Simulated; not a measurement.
# C6N8, r2SCAN: a self-consistent calculation at fixed positions

Program: an electronic-structure code (development build), plane waves with its own PAW datasets. The cell is strained, with displaced atoms. It was generated, and needn't be a real material.

## Input

Lengths are in Å, energies in eV and positions fractional. Keys for the starting density, mixing and convergence are left out.

```yaml
crystal:
  lattice:
    - [-0.031846, 3.41004, 3.434688]
    - [3.25272, 0.043804, 3.359038]
    - [3.309119, 3.390788, -0.012595]
  atoms:
    - { symbol: C, position: [0.633843, 0.625548, 0.633673] }
    - { symbol: C, position: [0.131648, 0.622805, 0.610398] }
    - { symbol: C, position: [0.635359, 0.649328, 0.109813] }
    - { symbol: C, position: [0.618729, 0.129968, 0.618712] }
    - { symbol: "N", position: [0.369461, 0.37829, 0.378219] }
    - { symbol: "N", position: [0.392643, 0.861561, 0.877946] }
    - { symbol: "N", position: [0.399132, 0.36489, 0.864684] }
    - { symbol: "N", position: [0.869029, 0.414255, 0.867303] }
    - { symbol: "N", position: [0.848189, 0.388023, 0.396035] }
    - { symbol: "N", position: [0.885157, 0.871276, 0.856452] }
    - { symbol: "N", position: [0.350339, 0.85602, 0.409892] }
    - { symbol: "N", position: [0.875566, 0.857054, 0.413188] }
    - { symbol: C, position: [0.980052, 0.013824, 0.019775] }
    - { symbol: C, position: [0.255198, 0.25027, 0.254867] }
kpoints:
  mp_grid: { grid: [5, 5, 5], shift: [0.0, 0.5, 0.5] }
magnetization:
  spin_polarized: false
scf:
  occupations: { method: fermi_dirac, width: 0.0202 }
  lower_state_search: "off"
hamiltonian:
  pseudopotentials: { kind: paw }
  xc: r2scan
basis:
  ecutwfc: 500
```

## Result

- Free energy: -4562.1455 eV per cell, -325.8675 eV per atom (its zero depends on the PAW datasets)
- Energy extrapolated to zero smearing: -4562.1455 eV per cell
- Valence electrons: 64
- k-points at the start of the run: 63
- Spin: not polarised

Electrons near each atom are the smooth valence density's integral over a sphere (radii in Å: C 1.06, N 1.02). The spheres may overlap, only waves up to 11 Å⁻¹ are summed, and the values aren't ionic charges.

| Atom | Electrons |
|---|---|
| C 1 | 4.61 |
| C 2 | 4.75 |
| C 3 | 4.40 |
| C 4 | 4.48 |
| N 5 | 5.52 |
| N 6 | 5.36 |
| N 7 | 5.38 |
| N 8 | 5.50 |
| N 9 | 5.35 |
| N 10 | 5.39 |
| N 11 | 5.43 |
| N 12 | 5.53 |
| C 13 | 4.35 |
| C 14 | 4.69 |

Long-wave Fourier components of the smooth valence density, as its integral over the cell times exp(-iG·r), in electrons:

| h k l | d, Å | Re | Im |
|---|---|---|---|
| 1 0 0 | 3.926 | -1.88 | 2.16 |
| 0 0 1 | 3.898 | -3.35 | 3.31 |
| 1 1 1 | 3.877 | -2.05 | -2.59 |
| 0 1 0 | 3.811 | -2.67 | 2.86 |
| 1 1 0 | 3.402 | -0.15 | 0.45 |
| 1 0 1 | 3.378 | -2.10 | 0.33 |
| 0 1 1 | 3.296 | -0.73 | -0.30 |
| 2 1 1 | 2.420 | 2.89 | -0.66 |
| 1 0 -1 | 2.399 | 3.09 | 0.84 |
| 0 1 -1 | 2.375 | 3.39 | -0.33 |
| 1 1 2 | 2.368 | 2.99 | -0.75 |
| 1 -1 0 | 2.350 | 3.08 | -1.60 |
| 1 2 1 | 2.336 | 3.02 | -0.29 |
| 2 1 0 | 2.068 | 2.87 | 2.10 |

This state isn't known to be the ground state.
